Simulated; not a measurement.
# Si6Ba2Te2, r2SCAN: a self-consistent calculation at fixed positions

Program: an electronic-structure code (development build), plane waves with its own PAW datasets. The cell is a known structure type with other elements put in, at an estimated volume. It was generated, and needn't be a real material.

## Input

Lengths are in Å, energies in eV and positions fractional. Keys for the starting density, mixing and convergence are left out.

```yaml
crystal:
  lattice:
    - [5.05176, 0.0, 0.0]
    - [0.0, 6.480166, 0.0]
    - [-2.187042, 0.0, 7.43095]
  atoms:
    - { symbol: Si, position: [0.179, 0.012, 0.326] }
    - { symbol: Si, position: [0.821, 0.512, 0.674] }
    - { symbol: Si, position: [0.821, 0.988, 0.674] }
    - { symbol: Si, position: [0.179, 0.488, 0.326] }
    - { symbol: Si, position: [0.657, 0.25, 0.108] }
    - { symbol: Si, position: [0.343, 0.75, 0.892] }
    - { symbol: Ba, position: [0.3382, 0.25, 0.6888] }
    - { symbol: Ba, position: [0.6618, 0.75, 0.3112] }
    - { symbol: Te, position: [0.0704, 0.25, 0.1488] }
    - { symbol: Te, position: [0.9296, 0.75, 0.8512] }
kpoints:
  mp_grid: { grid: [4, 3, 3], shift: [0.0, 0.0, 0.5] }
magnetization:
  spin_polarized: false
scf:
  occupations: { method: fermi_dirac }
  lower_state_search: "off"
hamiltonian:
  pseudopotentials: { kind: paw }
  xc: r2scan
basis:
  ecutwfc: 500
```

## Result

- Free energy: -29730.5536 eV per cell, -2973.0554 eV per atom (its zero depends on the PAW datasets)
- Energy extrapolated to zero smearing: -29730.4600 eV per cell
- Valence electrons: 76
- k-points at the start of the run: 14
- Spin: not polarised

Electrons near each atom are the smooth valence density's integral over a sphere (radii in Å: Si 1.40, Ba 1.40, Te 1.40). The spheres may overlap, only waves up to 11 Å⁻¹ are summed, and the values aren't ionic charges.

| Atom | Electrons |
|---|---|
| Si 1 | 3.79 |
| Si 2 | 3.79 |
| Si 3 | 3.79 |
| Si 4 | 3.79 |
| Si 5 | 3.72 |
| Si 6 | 3.72 |
| Ba 7 | 7.51 |
| Ba 8 | 7.51 |
| Te 9 | 15.23 |
| Te 10 | 15.23 |

Long-wave Fourier components of the smooth valence density, as its integral over the cell times exp(-iG·r), in electrons:

| h k l | d, Å | Re | Im |
|---|---|---|---|
| 0 0 1 | 7.431 | 9.97 | 0.00 |
| 0 1 1 | 4.884 | -12.4 | 0.00 |
| 0 1 -1 | 4.884 | 12.4 | 0.00 |
| 1 0 0 | 4.846 | 17.7 | 0.00 |
| 1 0 -1 | 4.714 | 15.9 | 0.00 |
| 1 1 0 | 3.881 | -15.6 | 0.00 |
| 1 -1 0 | 3.881 | 15.6 | 0.00 |
| 1 1 -1 | 3.812 | 20.1 | 0.00 |
| 1 -1 -1 | 3.812 | -20.1 | 0.00 |
| 0 0 2 | 3.716 | -16.7 | 0.00 |
| 1 0 1 | 3.619 | 6.75 | 0.00 |
| 1 0 -2 | 3.457 | 2.46 | 0.00 |
| 0 2 0 | 3.240 | -25.0 | 0.00 |
| 0 1 2 | 3.223 | -26.6 | 0.00 |

This state isn't known to be the ground state.
